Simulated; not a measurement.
# Li4Zn2Ga2Se8, PBE: a self-consistent calculation at fixed positions

Program: an electronic-structure code (development build), plane waves with its own PAW datasets. The cell is a slab in vacuum. It was generated, and needn't be a real material.

## Input

Lengths are in Å, energies in eV and positions fractional. Keys for the starting density, mixing and convergence are left out.

```yaml
crystal:
  lattice:
    - [7.016013, 0.0, 0.0]
    - [0.175941, 8.371271, 0.0]
    - [0.0, 0.0, 18.929758]
  atoms:
    - { symbol: Li, position: [0.142031, 0.382045, 0.233334] }
    - { symbol: Li, position: [0.861116, 0.831948, 0.082343] }
    - { symbol: Li, position: [0.710987, 0.098747, 0.24808] }
    - { symbol: Li, position: [0.318485, 0.607543, 0.058787] }
    - { symbol: Zn, position: [0.711794, 0.577775, 0.238628] }
    - { symbol: Zn, position: [0.34139, 0.084864, 0.059698] }
    - { symbol: Ga, position: [0.838676, 0.376225, 0.067022] }
    - { symbol: Ga, position: [0.190634, 0.842449, 0.22664] }
    - { symbol: Se, position: [0.870275, 0.351166, 0.283983] }
    - { symbol: Se, position: [0.214319, 0.843553, 0.116968] }
    - { symbol: Se, position: [0.369718, 0.611027, 0.273149] }
    - { symbol: Se, position: [0.658781, 0.097872, 0.10311] }
    - { symbol: Se, position: [0.894919, 0.875231, 0.276597] }
    - { symbol: Se, position: [0.120099, 0.36151, 0.109784] }
    - { symbol: Se, position: [0.692456, 0.588293, 0.103203] }
    - { symbol: Se, position: [0.346182, 0.132318, 0.288354] }
kpoints:
  mp_grid: { grid: [3, 2, 1], shift: [0.0, 0.0, 0.0] }
magnetization:
  spin_polarized: false
scf:
  occupations: { method: fermi_dirac }
  lower_state_search: "off"
hamiltonian:
  pseudopotentials: { kind: paw }
  xc: pbe
basis:
  ecutwfc: 420
```

## Result

- Free energy: -58780.7907 eV per cell, -3673.7994 eV per atom (its zero depends on the PAW datasets)
- Energy extrapolated to zero smearing: -58780.6170 eV per cell
- Valence electrons: 190
- k-points at the start of the run: 4
- Spin: not polarised

Electrons near each atom are the smooth valence density's integral over a sphere (radii in Å: Li 1.40, Zn 1.40, Ga 1.40, Se 1.40). The spheres may overlap, only waves up to 11 Å⁻¹ are summed, and the values aren't ionic charges.

| Atom | Electrons |
|---|---|
| Li 1 | 3.13 |
| Li 2 | 2.68 |
| Li 3 | 2.82 |
| Li 4 | 2.60 |
| Zn 5 | 11.18 |
| Zn 6 | 11.05 |
| Ga 7 | 12.39 |
| Ga 8 | 12.42 |
| Se 9 | 14.99 |
| Se 10 | 15.38 |
| Se 11 | 14.95 |
| Se 12 | 14.93 |
| Se 13 | 14.98 |
| Se 14 | 15.17 |
| Se 15 | 15.24 |
| Se 16 | 14.69 |

Long-wave Fourier components of the smooth valence density, as its integral over the cell times exp(-iG·r), in electrons:

| h k l | d, Å | Re | Im |
|---|---|---|---|
| 0 0 1 | 18.930 | 67.9 | -145 |
| 0 0 2 | 9.465 | -52.6 | -64.1 |
| 0 1 0 | 8.371 | -4.34 | -0.96 |
| 0 1 1 | 7.656 | 4.22 | -2.14 |
| 0 1 -1 | 7.656 | -7.93 | -9.88 |
| 1 0 0 | 7.014 | 7.77 | -0.69 |
| 1 0 1 | 6.577 | -1.45 | -5.46 |
| 1 0 -1 | 6.577 | 2.93 | 10.1 |
| 0 0 3 | 6.310 | 6.25 | -3.05 |
| 0 1 2 | 6.271 | 3.11 | -15.2 |
| 0 1 -2 | 6.271 | 2.19 | -20.7 |
| 1 0 2 | 5.636 | -5.30 | 2.87 |
| 1 0 -2 | 5.636 | -8.25 | 7.29 |
| 1 1 0 | 5.433 | 2.73 | -28.7 |

This state isn't known to be the ground state.
